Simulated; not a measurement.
# Ge4Hf4, r2SCANh: a self-consistent calculation at fixed positions

Program: an electronic-structure code (development build), plane waves with its own PAW datasets. The cell is a known structure type with other elements put in, then strained and with its atoms displaced. It was generated, and needn't be a real material.

## Input

Lengths are in Å, energies in eV and positions fractional. Keys for the starting density, mixing and convergence are left out.

```yaml
crystal:
  lattice:
    - [5.17313, -0.032127, 0.024174]
    - [-0.032127, 5.105065, 0.001911]
    - [0.024174, 0.001911, 5.234807]
  atoms:
    - { symbol: Ge, position: [0.849544, 0.836744, 0.812251] }
    - { symbol: Ge, position: [0.629894, 0.108297, 0.40418] }
    - { symbol: Ge, position: [0.342417, 0.642608, 0.170977] }
    - { symbol: Ge, position: [0.151119, 0.353266, 0.66868] }
    - { symbol: Hf, position: [0.167122, 0.220869, 0.136736] }
    - { symbol: Hf, position: [0.386137, 0.83049, 0.650514] }
    - { symbol: Hf, position: [0.623191, 0.360039, 0.855582] }
    - { symbol: Hf, position: [0.827388, 0.638864, 0.299013] }
kpoints:
  mp_grid: { grid: [2, 2, 2], shift: [0, 0, 0] }
magnetization:
  spin_polarized: false
scf:
  occupations: { method: gaussian, width: 0.1316 }
hamiltonian:
  pseudopotentials: { kind: paw }
  xc: r2scanh
basis:
  ecutwfc: 500
```

## Result

The hybrid ran on the mesh above. Its free energy and density were then corrected to a 4×4×4 mesh, by adding the change that an r2SCAN run showed between the two meshes.

- Free energy: -80134.7833 eV per cell, -10016.8479 eV per atom (its zero depends on the PAW datasets)
- Valence electrons: 160
- k-points at the start of the run: 8
- Spin: not polarised

Electrons near each atom are the smooth valence density's integral over a sphere (radii in Å: Ge 1.40, Hf 1.40). The spheres may overlap, only waves up to 11 Å⁻¹ are summed, and the values aren't ionic charges.

| Atom | Electrons |
|---|---|
| Ge 1 | 13.25 |
| Ge 2 | 13.47 |
| Ge 3 | 13.59 |
| Ge 4 | 13.31 |
| Hf 5 | 24.28 |
| Hf 6 | 24.42 |
| Hf 7 | 24.34 |
| Hf 8 | 24.17 |

Long-wave Fourier components of the smooth valence density, as its integral over the cell times exp(-iG·r), in electrons:

| h k l | d, Å | Re | Im |
|---|---|---|---|
| 0 0 1 | 5.235 | 2.98 | 1.85 |
| 1 0 0 | 5.173 | -12.2 | -0.02 |
| 0 1 0 | 5.105 | -12.9 | 0.05 |
| 1 0 1 | 3.697 | 5.62 | -22.1 |
| 1 0 -1 | 3.662 | 6.94 | 14.9 |
| 1 -1 0 | 3.656 | 5.71 | -3.28 |
| 0 1 1 | 3.656 | -11.7 | -11.4 |
| 0 1 -1 | 3.653 | -12.2 | -27.0 |
| 1 1 0 | 3.611 | -15.5 | -11.8 |
| 1 -1 1 | 3.006 | 25.7 | -20.5 |
| 1 -1 -1 | 2.989 | 26.7 | 6.35 |
| 1 1 1 | 2.982 | 11.6 | 23.2 |
| 1 1 -1 | 2.962 | 15.2 | -21.9 |
| 0 0 2 | 2.617 | -36.4 | -6.63 |

This state isn't known to be the ground state.
